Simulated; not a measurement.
# Se2Au2, a composed functional: a self-consistent calculation at fixed positions

Program: an electronic-structure code (development build), plane waves with its own PAW datasets. The cell matches entry 1510294 of the Crystallography Open Database, at 1.048 times its volume per atom.

## Input

Lengths are in Å, energies in eV and positions fractional. Keys for the starting density, mixing and convergence are left out.

```yaml
crystal:
  lattice:
    - [0.0, 3.720517, 0.0]
    - [4.243096, -1.860259, 0.0]
    - [1.756342, 0.0, -6.113024]
  atoms:
    - { symbol: Se, position: [0.162, 0.324, 0.268] }
    - { symbol: Se, position: [0.838, 0.676, 0.732] }
    - { symbol: Au, position: [0.5, 0.0, 0.5] }
    - { symbol: Au, position: [0.0, 0.0, 0.0] }
kpoints:
  mp_grid: { grid: [5, 5, 3], shift: [0.0, 0.0, 0.0] }
magnetization:
  spin_polarized: false
scf:
  occupations: { method: fermi_dirac }
  lower_state_search: "off"
hamiltonian:
  pseudopotentials: { kind: paw }
  xc:
    exchange: { pbe: { weight: 1.0, kappa: 0.547, mu: 0.1628 } }
    correlation: { pbe: { weight: 1.0, beta: 0.0481 } }
basis:
  ecutwfc: 420
```

## Result

- Free energy: -37012.0919 eV per cell, -9253.0230 eV per atom (its zero depends on the PAW datasets)
- Energy extrapolated to zero smearing: -37012.0840 eV per cell
- Valence electrons: 70
- k-points at the start of the run: 24
- Spin: not polarised

Electrons near each atom are the smooth valence density's integral over a sphere (radii in Å: Se 1.40, Au 1.40). The spheres may overlap, only waves up to 11 Å⁻¹ are summed, and the values aren't ionic charges.

| Atom | Electrons |
|---|---|
| Se 1 | 15.01 |
| Se 2 | 15.01 |
| Au 3 | 17.92 |
| Au 4 | 17.79 |

Long-wave Fourier components of the smooth valence density, as its integral over the cell times exp(-iG·r), in electrons:

| h k l | d, Å | Re | Im |
|---|---|---|---|
| 0 0 1 | 6.113 | -3.18 | 0.00 |
| 0 1 0 | 4.078 | 17.5 | 0.00 |
| 0 1 1 | 3.930 | -20.8 | 0.00 |
| 1 0 0 | 3.385 | 12.2 | 0.00 |
| 1 -1 0 | 3.385 | 12.2 | 0.00 |
| 1 0 1 | 3.116 | 4.06 | 0.00 |
| 1 -1 -1 | 3.116 | 4.06 | 0.00 |
| 0 0 2 | 3.057 | 2.38 | 0.00 |
| 0 1 -1 | 3.028 | 20.5 | 0.00 |
| 0 1 2 | 2.853 | 35.6 | 0.00 |
| 1 0 -1 | 2.827 | 38.5 | 0.00 |
| 1 -1 1 | 2.827 | 38.5 | 0.00 |
| 1 0 2 | 2.410 | -5.89 | 0.00 |
| 1 -1 -2 | 2.410 | -5.89 | 0.00 |

This state isn't known to be the ground state.
